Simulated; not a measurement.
# S2F2Ce2, PBE: a self-consistent calculation at fixed positions

Program: an electronic-structure code (development build), plane waves with its own PAW datasets. The cell is a known structure type with other elements put in, then strained and with its atoms displaced. It was generated, and needn't be a real material.

## Input

Lengths are in Å, energies in eV and positions fractional. Keys for the starting density, mixing and convergence are left out.

```yaml
crystal:
  lattice:
    - [3.842207, 0.012162, -0.057591]
    - [0.012162, 3.757414, -0.004805]
    - [-0.103364, -0.008624, 6.921854]
  atoms:
    - { symbol: S, position: [0.286453, 0.251028, 0.665205] }
    - { symbol: S, position: [0.697272, 0.79703, 0.347189] }
    - { symbol: F, position: [0.697586, 0.239841, 0.004066] }
    - { symbol: F, position: [0.23274, 0.698341, 0.972763] }
    - { symbol: Ce, position: [0.20457, 0.26094, 0.239778] }
    - { symbol: Ce, position: [0.732978, 0.760074, 0.768396] }
kpoints:
  mp_grid: { grid: [5, 5, 3], shift: [0.0, 0.5, 0.0] }
magnetization:
  spin_polarized: false
scf:
  occupations: { method: fermi_dirac }
  lower_state_search: "off"
hamiltonian:
  pseudopotentials: { kind: paw }
  xc: pbe
basis:
  ecutwfc: 420
```

## Result

- Free energy: -16583.0231 eV per cell, -2763.8372 eV per atom (its zero depends on the PAW datasets)
- Energy extrapolated to zero smearing: -16582.7945 eV per cell
- Valence electrons: 50
- k-points at the start of the run: 38
- Spin: not polarised

Electrons near each atom are the smooth valence density's integral over a sphere (radii in Å: S 1.32, F 0.96, Ce 1.40). The spheres may overlap, only waves up to 11 Å⁻¹ are summed, and the values aren't ionic charges.

| Atom | Electrons |
|---|---|
| S 1 | 5.55 |
| S 2 | 5.52 |
| F 3 | 6.74 |
| F 4 | 6.75 |
| Ce 5 | 9.36 |
| Ce 6 | 9.42 |

Long-wave Fourier components of the smooth valence density, as the integral over the cell of the density times exp(-iG·r), in electrons:

| h k l | d, Å | Re | Im |
|---|---|---|---|
| 0 0 1 | 6.920 | 9.32 | 1.15 |
| 1 0 0 | 3.841 | -2.28 | -0.17 |
| 0 1 0 | 3.757 | -0.51 | -0.47 |
| 0 0 2 | 3.460 | -2.76 | 2.46 |
| 1 0 -1 | 3.402 | 4.16 | 1.74 |
| 1 0 1 | 3.316 | -4.48 | -1.76 |
| 0 1 -1 | 3.305 | 4.55 | 0.18 |
| 0 1 1 | 3.299 | -8.43 | -0.60 |
| 1 1 0 | 2.694 | -2.26 | 3.62 |
| 1 -1 0 | 2.677 | 0.96 | 2.44 |
| 1 0 -2 | 2.610 | 1.55 | 0.41 |
| 0 1 -2 | 2.548 | 5.02 | -0.23 |
| 0 1 2 | 2.542 | -7.72 | -0.07 |
| 1 0 2 | 2.533 | -3.74 | 0.15 |

This state isn't known to be the ground state. Spin polarisation was switched off, and a magnetic state may lie much lower.
